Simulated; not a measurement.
# O2Mo2I2, PBE: a self-consistent calculation at fixed positions

Program: an electronic-structure code (development build), plane waves with its own PAW datasets. The cell is a known structure type with other elements put in, then strained and with its atoms displaced. It was generated, and needn't be a real material.

## Input

Lengths are in Å, energies in eV and positions fractional. Keys for the starting density, mixing and convergence are left out.

```yaml
crystal:
  lattice:
    - [4.358384, -0.007233, -0.001451]
    - [-0.007233, 4.38158, -0.00131]
    - [-0.002364, -0.002134, 7.176703]
  atoms:
    - { symbol: O, position: [0.957366, 0.50041, 0.214807] }
    - { symbol: O, position: [0.516443, 0.949002, 0.784863] }
    - { symbol: Mo, position: [0.037322, 0.986346, 0.991462] }
    - { symbol: Mo, position: [0.477295, 0.538138, 0.046723] }
    - { symbol: I, position: [0.92995, 0.51179, 0.67608] }
    - { symbol: I, position: [0.527298, 0.986652, 0.311916] }
kpoints:
  mp_grid: { grid: [4, 4, 3], shift: [0.5, 0.5, 0.5] }
magnetization:
  spin_polarized: false
scf:
  occupations: { method: fermi_dirac }
  lower_state_search: "off"
hamiltonian:
  pseudopotentials: { kind: paw }
  xc: pbe
basis:
  ecutwfc: 420
```

## Result

- Free energy: -26065.1278 eV per cell, -4344.1880 eV per atom (its zero depends on the PAW datasets)
- Energy extrapolated to zero smearing: -26065.0423 eV per cell
- Valence electrons: 74
- k-points at the start of the run: 24
- Spin: not polarised

Electrons near each atom are the smooth valence density's integral over a sphere (radii in Å: O 0.95, Mo 1.40, I 1.40). The spheres may overlap, only waves up to 11 Å⁻¹ are summed, and the values aren't ionic charges.

| Atom | Electrons |
|---|---|
| O 1 | 5.37 |
| O 2 | 5.33 |
| Mo 3 | 12.07 |
| Mo 4 | 12.18 |
| I 5 | 14.94 |
| I 6 | 15.01 |

Long-wave Fourier components of the smooth valence density, as its integral over the cell times exp(-iG·r), in electrons:

| h k l | d, Å | Re | Im |
|---|---|---|---|
| 0 0 1 | 7.177 | 14.0 | -3.32 |
| 0 1 0 | 4.382 | -0.04 | 7.06 |
| 1 0 0 | 4.358 | -1.39 | 5.69 |
| 0 1 -1 | 3.741 | 2.14 | 11.5 |
| 0 1 1 | 3.739 | 0.64 | -6.44 |
| 1 0 -1 | 3.726 | 1.88 | -20.0 |
| 1 0 1 | 3.724 | -2.35 | 7.91 |
| 0 0 2 | 3.588 | -7.73 | -5.25 |
| 1 -1 0 | 3.095 | -12.8 | -1.36 |
| 1 1 0 | 3.085 | -13.1 | -6.88 |
| 1 -1 -1 | 2.842 | 14.0 | 1.88 |
| 1 -1 1 | 2.842 | 23.2 | 1.39 |
| 1 1 -1 | 2.835 | 16.2 | -0.08 |
| 1 1 1 | 2.833 | 23.1 | -1.86 |

This state isn't known to be the ground state.
